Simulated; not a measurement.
# Pb2Pr6, PBE: a self-consistent calculation at fixed positions

Program: an electronic-structure code (development build), plane waves with its own PAW datasets. The cell is disordered. It was generated, and needn't be a real material.

## Input

Lengths are in Å, energies in eV and positions fractional. Keys for the starting density, mixing and convergence are left out.

```yaml
crystal:
  lattice:
    - [6.582457, -0.121475, -0.080301]
    - [-0.121768, 5.334225, -0.07172]
    - [-0.728669, 0.102495, 7.124377]
  atoms:
    - { symbol: Pb, position: [0.595901, 0.368151, 0.918372] }
    - { symbol: Pb, position: [0.004239, 0.90681, 0.421009] }
    - { symbol: Pr, position: [0.292994, 0.060027, 0.108827] }
    - { symbol: Pr, position: [0.258103, 0.69112, 0.755268] }
    - { symbol: Pr, position: [0.999036, 0.539645, 0.11145] }
    - { symbol: Pr, position: [0.859854, 0.397, 0.530225] }
    - { symbol: Pr, position: [0.388125, 0.203558, 0.544598] }
    - { symbol: Pr, position: [0.758196, 0.890392, 0.781282] }
kpoints:
  mp_grid: { grid: [3, 4, 3], shift: [0.5, 0.5, 0.5] }
magnetization:
  spin_polarized: false
scf:
  occupations: { method: fermi_dirac }
  lower_state_search: "off"
hamiltonian:
  pseudopotentials: { kind: paw }
  xc: pbe
basis:
  ecutwfc: 420
```

## Result

- Free energy: -65414.9788 eV per cell, -8176.8723 eV per atom (its zero depends on the PAW datasets)
- Energy extrapolated to zero smearing: -65413.8763 eV per cell
- Valence electrons: 106
- k-points at the start of the run: 18
- Spin: not polarised

Electrons near each atom are the smooth valence density's integral over a sphere (radii in Å: Pb 1.40, Pr 1.40). The spheres may overlap, only waves up to 11 Å⁻¹ are summed, and the values aren't ionic charges.

| Atom | Electrons |
|---|---|
| Pb 1 | 12.39 |
| Pb 2 | 12.42 |
| Pr 3 | 10.57 |
| Pr 4 | 10.69 |
| Pr 5 | 10.61 |
| Pr 6 | 10.63 |
| Pr 7 | 10.66 |
| Pr 8 | 10.60 |

Long-wave Fourier components of the smooth valence density, as its integral over the cell times exp(-iG·r), in electrons:

| h k l | d, Å | Re | Im |
|---|---|---|---|
| 0 0 1 | 7.115 | -2.02 | 13.1 |
| 1 0 0 | 6.536 | 8.62 | -2.37 |
| 0 1 0 | 5.332 | 0.39 | -3.13 |
| 1 0 -1 | 5.113 | -2.96 | 14.1 |
| 1 0 1 | 4.561 | -18.6 | -15.0 |
| 0 1 -1 | 4.270 | -4.15 | 5.98 |
| 0 1 1 | 4.264 | -12.2 | -2.69 |
| 1 -1 0 | 4.217 | -4.09 | -25.8 |
| 1 1 0 | 4.051 | 1.15 | 8.26 |
| 1 -1 -1 | 3.749 | 4.47 | 0.17 |
| 1 1 -1 | 3.634 | 6.61 | -9.67 |
| 0 0 2 | 3.558 | 10.9 | -1.75 |
| 1 -1 1 | 3.518 | -14.3 | -2.61 |
| 1 1 1 | 3.416 | -10.0 | 6.99 |

This state isn't known to be the ground state.
